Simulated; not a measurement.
# CsCoF4, PBEsol with spin-orbit coupling: a self-consistent calculation at fixed positions

Program: an electronic-structure code (development build), plane waves with its own PAW datasets. The cell is a known structure type with other elements put in, at an estimated volume. It was generated, and needn't be a real material.

## Input

Lengths are in Å, energies in eV and positions fractional. Keys for the starting density, mixing and convergence are left out.

```yaml
crystal:
  lattice:
    - [3.67505975, 0.0, 0.0]
    - [0.0, 3.67505975, 0.0]
    - [0.0, 0.0, 6.33447074]
  atoms:
    - { symbol: Cs, position: [0.5, 0.5, 0.5] }
    - { symbol: Co, position: [0.0, 0.0, 0.0], spin: 3, spin_axis: [0.0, 0.0, 1.0] }
    - { symbol: F, position: [0.5, 0.0, 0.0] }
    - { symbol: F, position: [0.0, 0.5, 0.0] }
    - { symbol: F, position: [0.0, 0.0, 0.277] }
    - { symbol: F, position: [0.0, 0.0, 0.723] }
kpoints:
  mp_grid: { grid: [5, 5, 3], shift: [0.5, 0.5, 0.5] }
magnetization:
  noncollinear: true
  spin_orbit: true
scf:
  occupations: { method: gaussian, width: 0.0302 }
hamiltonian:
  pseudopotentials: { kind: paw_fr }
  xc: pbesol
basis:
  ecutwfc: 420
```

## Result

- Free energy: -13886.4275 eV per cell, -2314.4046 eV per atom (its zero depends on the PAW datasets)
- Energy extrapolated to zero smearing: -13886.4270 eV per cell
- Valence electrons: 54
- k-points at the start of the run: 12
- Spin: spinor wavefunctions
- Total spin moment of the cell: about (0.0, 0.0, 1.3) μB

Electrons near each atom are the smooth valence density's integral over a sphere (radii in Å: Cs 1.40, Co 1.39, F 0.96). The spheres may overlap, only waves up to 11 Å⁻¹ are summed, and the values aren't ionic charges. The spin moments are the program's own, under a smooth weight round each atom that overlaps its neighbours', so an atom can show some of a neighbour's spin and they needn't add up to the total.

| Atom | Electrons | Spin moment (x, y, z), μB |
|---|---|---|
| Cs 1 | 6.71 | 0.00, 0.00, 0.00 |
| Co 2 | 18.64 | 0.00, 0.00, 1.15 |
| F 3 | 6.75 | 0.00, 0.00, 0.20 |
| F 4 | 6.75 | 0.00, 0.00, 0.20 |
| F 5 | 6.73 | 0.00, 0.00, 0.09 |
| F 6 | 6.73 | 0.00, 0.00, 0.09 |

Long-wave Fourier components of the smooth valence density, as its integral over the cell times exp(-iG·r), in electrons:

| h k l | d, Å | Re | Im |
|---|---|---|---|
| 0 0 1 | 6.335 | 19.8 | 0.00 |
| 0 1 0 | 3.675 | 21.2 | 0.00 |
| 1 0 0 | 3.675 | 21.2 | 0.00 |
| 0 1 1 | 3.179 | 14.1 | 0.00 |
| 0 1 -1 | 3.179 | 14.1 | 0.00 |
| 1 0 1 | 3.179 | 14.1 | 0.00 |
| 1 0 -1 | 3.179 | 14.1 | 0.00 |
| 0 0 2 | 3.167 | 16.5 | 0.00 |
| 1 1 0 | 2.599 | 13.6 | 0.00 |
| 1 -1 0 | 2.599 | 13.6 | 0.00 |
| 1 1 1 | 2.404 | -1.74 | 0.00 |
| 1 1 -1 | 2.404 | -1.74 | 0.00 |
| 1 -1 1 | 2.404 | -1.74 | 0.00 |
| 1 -1 -1 | 2.404 | -1.74 | 0.00 |

This state isn't known to be the ground state.
